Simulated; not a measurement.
# SnVFe2, PBEsol with spin-orbit coupling: a self-consistent calculation at fixed positions

Program: an electronic-structure code (development build), plane waves with its own PAW datasets. The cell is strained, with displaced atoms. It was generated, and needn't be a real material.

## Input

Lengths are in Å, energies in eV and positions fractional. Keys for the starting density, mixing and convergence are left out.

```yaml
crystal:
  lattice:
    - [0.14421, 2.979146, 3.005753]
    - [3.214474, 0.100633, 3.049329]
    - [3.219595, 3.027843, 0.095513]
  atoms:
    - { symbol: Sn, position: [0.039236, 0.971969, 0.980856] }
    - { symbol: V, position: [0.519482, 0.507773, 0.500652] }
    - { symbol: Fe, position: [0.180786, 0.275515, 0.325336] }
    - { symbol: Fe, position: [0.743784, 0.730455, 0.795056] }
kpoints:
  mp_grid: { grid: [5, 5, 5], shift: [0.0, 0.5, 0.0] }
magnetization:
  noncollinear: true
  spin_orbit: true
scf:
  occupations: { method: fermi_dirac }
hamiltonian:
  pseudopotentials: { kind: paw_fr }
  xc: pbesol
basis:
  ecutwfc: 420
```

## Result

- Free energy: -17734.5590 eV per cell, -4433.6397 eV per atom (its zero depends on the PAW datasets)
- Energy extrapolated to zero smearing: -17734.4775 eV per cell
- Valence electrons: 59
- k-points at the start of the run: 63
- Spin: spinor wavefunctions, with every site's spin moment under 0.01 μB

Electrons near each atom are the smooth valence density's integral over a sphere (radii in Å: Sn 1.40, V 1.40, Fe 1.40). The spheres may overlap, only waves up to 11 Å⁻¹ are summed, and the values aren't ionic charges.

| Atom | Electrons |
|---|---|
| Sn 1 | 12.79 |
| V 2 | 12.37 |
| Fe 3 | 16.17 |
| Fe 4 | 15.99 |

Long-wave Fourier components of the smooth valence density, as the integral over the cell of the density times exp(-iG·r), in electrons:

| h k l | d, Å | Re | Im |
|---|---|---|---|
| 1 1 1 | 3.619 | 1.14 | 1.96 |
| 0 0 1 | 3.472 | -2.29 | 2.00 |
| 0 1 0 | 3.462 | -3.67 | 2.12 |
| 1 0 0 | 3.402 | 4.49 | 0.06 |
| 0 1 1 | 3.140 | -4.41 | 11.0 |
| 1 1 0 | 2.977 | -6.06 | -7.01 |
| 1 0 1 | 2.950 | -6.29 | 1.13 |
| 1 2 1 | 2.210 | 29.7 | -3.32 |
| 1 1 2 | 2.204 | 27.6 | -9.47 |
| 1 0 -1 | 2.114 | 24.9 | 7.04 |
| 2 1 1 | 2.112 | 28.6 | -1.49 |
| 1 -1 0 | 2.100 | 26.9 | 1.50 |
| 0 1 -1 | 2.079 | 27.6 | 6.16 |
| 1 2 2 | 1.927 | -4.37 | 5.23 |

A later search on this cell and these settings reached a state 12 meV per atom lower, so the state above isn't the ground state.
